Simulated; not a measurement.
# Mg2Sb2Sr, PBE: a self-consistent calculation at fixed positions

Program: an electronic-structure code (development build), plane waves with its own PAW datasets. The cell is a known structure type with other elements put in, then strained and with its atoms displaced. It was generated, and needn't be a real material.

## Input

Lengths are in Å, energies in eV and positions fractional. Keys for the starting density, mixing and convergence are left out.

```yaml
crystal:
  lattice:
    - [2.384428, 4.17465, 0.09787]
    - [-2.302278, 4.127221, -0.022977]
    - [0.20521, 0.073426, 7.872231]
  atoms:
    - { symbol: Mg, position: [0.304364, 0.411486, 0.608242] }
    - { symbol: Mg, position: [0.695708, 0.708158, 0.374065] }
    - { symbol: Sb, position: [0.254621, 0.343159, 0.26511] }
    - { symbol: Sb, position: [0.666509, 0.736486, 0.725061] }
    - { symbol: Sr, position: [0.048176, 0.024139, 0.97071] }
kpoints:
  mp_grid: { grid: [5, 5, 3], shift: [0.5, 0.5, 0.0] }
magnetization:
  spin_polarized: false
scf:
  occupations: { method: fermi_dirac, width: 0.0712 }
  lower_state_search: "off"
hamiltonian:
  pseudopotentials: { kind: paw }
  xc: pbe
basis:
  ecutwfc: 420
```

## Result

- Free energy: -20363.5649 eV per cell, -4072.7130 eV per atom (its zero depends on the PAW datasets)
- Energy extrapolated to zero smearing: -20363.5649 eV per cell
- Valence electrons: 60
- k-points at the start of the run: 38
- Spin: not polarised

Electrons near each atom are the smooth valence density's integral over a sphere (radii in Å: Mg 1.40, Sb 1.40, Sr 1.40). The spheres may overlap, only waves up to 11 Å⁻¹ are summed, and the values aren't ionic charges.

| Atom | Electrons |
|---|---|
| Mg 1 | 8.94 |
| Mg 2 | 9.08 |
| Sb 3 | 13.34 |
| Sb 4 | 13.31 |
| Sr 5 | 8.01 |

Long-wave Fourier components of the smooth valence density, as its integral over the cell times exp(-iG·r), in electrons:

| h k l | d, Å | Re | Im |
|---|---|---|---|
| 0 0 1 | 7.863 | -8.76 | 0.66 |
| 1 1 0 | 4.150 | -21.1 | 0.55 |
| 1 0 0 | 4.112 | -5.30 | -3.40 |
| 0 1 0 | 4.044 | -9.77 | 4.32 |
| 0 0 2 | 3.932 | -13.9 | 1.06 |
| 1 0 1 | 3.727 | 0.56 | -5.29 |
| 1 1 1 | 3.697 | 17.5 | -0.42 |
| 0 1 -1 | 3.650 | 23.5 | -6.87 |
| 1 1 -1 | 3.644 | 8.33 | -9.23 |
| 1 0 -1 | 3.565 | 18.7 | 2.13 |
| 0 1 1 | 3.545 | 1.79 | -0.51 |
| 1 0 2 | 2.921 | -0.66 | 1.47 |
| 1 1 2 | 2.880 | 25.8 | -2.50 |
| 0 1 -2 | 2.871 | 14.2 | -7.44 |

This state isn't known to be the ground state.
